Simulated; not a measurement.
# Ba2Si7, PBE: a self-consistent calculation at fixed positions

Program: an electronic-structure code (development build), plane waves with its own PAW datasets. The cell is a known structure type with other elements put in, then strained and with its atoms displaced. It was generated, and needn't be a real material.

## Input

Lengths are in Å, energies in eV and positions fractional. Keys for the starting density, mixing and convergence are left out.

```yaml
crystal:
  lattice:
    - [5.191957, 0.016708, 0.046852]
    - [-2.581509, 4.425419, -0.01022]
    - [0.084701, 0.027568, 9.330207]
  atoms:
    - { symbol: Ba, position: [0.355264, 0.643337, 0.233462] }
    - { symbol: Ba, position: [0.708019, 0.328731, 0.805698] }
    - { symbol: Si, position: [0.308717, 0.710703, 0.908194] }
    - { symbol: Si, position: [0.580286, 0.19646, 0.106722] }
    - { symbol: Si, position: [0.287207, 0.657363, 0.593809] }
    - { symbol: Si, position: [0.614149, 0.316178, 0.35998] }
    - { symbol: Si, position: [0.112787, 0.937574, 0.350147] }
    - { symbol: Si, position: [0.999327, 0.007733, 0.669796] }
    - { symbol: Si, position: [0.076562, 0.11026, 0.054558] }
kpoints:
  mp_grid: { grid: [4, 4, 2], shift: [0.0, 0.0, 0.5] }
magnetization:
  spin_polarized: false
scf:
  occupations: { method: fermi_dirac, width: 0.0999 }
  lower_state_search: "off"
hamiltonian:
  pseudopotentials: { kind: paw }
  xc: pbe
basis:
  ecutwfc: 420
```

## Result

- Free energy: -16343.2466 eV per cell, -1815.9163 eV per atom (its zero depends on the PAW datasets)
- Energy extrapolated to zero smearing: -16343.1468 eV per cell
- Valence electrons: 48
- k-points at the start of the run: 16
- Spin: not polarised

Electrons near each atom are the smooth valence density's integral over a sphere (radii in Å: Ba 1.40, Si 1.40). The spheres may overlap, only waves up to 11 Å⁻¹ are summed, and the values aren't ionic charges.

| Atom | Electrons |
|---|---|
| Ba 1 | 7.65 |
| Ba 2 | 7.52 |
| Si 3 | 3.02 |
| Si 4 | 3.39 |
| Si 5 | 2.81 |
| Si 6 | 3.25 |
| Si 7 | 3.19 |
| Si 8 | 2.85 |
| Si 9 | 3.01 |

Long-wave Fourier components of the smooth valence density, as its integral over the cell times exp(-iG·r), in electrons:

| h k l | d, Å | Re | Im |
|---|---|---|---|
| 0 0 1 | 9.329 | 4.00 | -2.49 |
| 0 0 2 | 4.665 | -8.88 | 1.52 |
| 1 0 0 | 4.492 | -4.32 | -3.17 |
| 1 -1 0 | 4.468 | -6.00 | -0.47 |
| 0 1 0 | 4.434 | -2.36 | -1.39 |
| 1 0 1 | 4.077 | -8.42 | 4.80 |
| 1 -1 1 | 4.049 | 1.30 | -1.73 |
| 1 0 -1 | 4.019 | 5.07 | -2.37 |
| 0 1 1 | 4.013 | 3.91 | -2.73 |
| 1 -1 -1 | 4.010 | -5.52 | 2.78 |
| 0 1 -1 | 3.995 | -4.52 | -2.78 |
| 1 0 2 | 3.266 | -0.23 | -2.02 |
| 1 -1 2 | 3.247 | 6.71 | -2.98 |
| 0 1 2 | 3.223 | 4.82 | -2.02 |

This state isn't known to be the ground state.
